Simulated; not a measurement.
# Sb2NdCl2, a composed functional: a self-consistent calculation at fixed positions

Program: an electronic-structure code (development build), plane waves with its own PAW datasets. The cell is a known structure type with other elements put in, at an estimated volume. It was generated, and needn't be a real material.

## Input

Lengths are in Å, energies in eV and positions fractional. Keys for the starting density, mixing and convergence are left out.

```yaml
crystal:
  lattice:
    - [0.0, 4.66649, 0.0]
    - [4.66649, 0.0, 0.0]
    - [2.333245, 2.333245, -5.380859]
  atoms:
    - { symbol: Sb, position: [0.375, 0.375, 0.25] }
    - { symbol: Sb, position: [0.625, 0.625, 0.75] }
    - { symbol: Nd, position: [0.0, 0.0, 0.0] }
    - { symbol: Cl, position: [0.75, 0.25, 0.5] }
    - { symbol: Cl, position: [0.25, 0.75, 0.5] }
kpoints:
  mp_grid: { grid: [4, 4, 4], shift: [0.0, 0.0, 0.0] }
magnetization:
  spin_polarized: false
scf:
  occupations: { method: fermi_dirac }
  lower_state_search: standard
hamiltonian:
  pseudopotentials: { kind: paw }
  xc: { exchange: r2scan, correlation: pbesol }
basis:
  ecutwfc: 500
```

## Result

- Free energy: -22542.9149 eV per cell, -4508.5830 eV per atom (its zero depends on the PAW datasets)
- Energy extrapolated to zero smearing: -22542.7123 eV per cell
- Valence electrons: 58
- k-points at the start of the run: 36 (the crystal's symmetry wasn't imposed)
- Spin: not polarised

Electrons near each atom are the smooth valence density's integral over a sphere (radii in Å: Sb 1.40, Nd 1.40, Cl 1.28). The spheres may overlap, only waves up to 11 Å⁻¹ are summed, and the values aren't ionic charges.

| Atom | Electrons |
|---|---|
| Sb 1 | 13.19 |
| Sb 2 | 13.19 |
| Nd 3 | 11.47 |
| Cl 4 | 6.39 |
| Cl 5 | 6.39 |

Long-wave Fourier components of the smooth valence density, as its integral over the cell times exp(-iG·r), in electrons:

| h k l | d, Å | Re | Im |
|---|---|---|---|
| 0 0 1 | 5.381 | -0.55 | 0.00 |
| 0 1 0 | 4.281 | -6.81 | 0.00 |
| 0 1 1 | 4.281 | -6.81 | 0.00 |
| 1 0 0 | 4.281 | -6.81 | 0.00 |
| 1 0 1 | 4.281 | -6.81 | 0.00 |
| 1 1 1 | 3.300 | 18.5 | 0.00 |
| 1 -1 0 | 3.300 | 18.5 | 0.00 |
| 0 1 2 | 2.844 | 18.1 | 0.00 |
| 0 1 -1 | 2.844 | 18.1 | 0.00 |
| 1 0 2 | 2.844 | 18.1 | 0.00 |
| 1 0 -1 | 2.844 | 18.1 | 0.00 |
| 1 1 0 | 2.813 | 12.5 | 0.00 |
| 1 1 2 | 2.813 | 12.5 | 0.00 |
| 1 -1 1 | 2.813 | 12.5 | 0.00 |

This state isn't known to be the ground state.
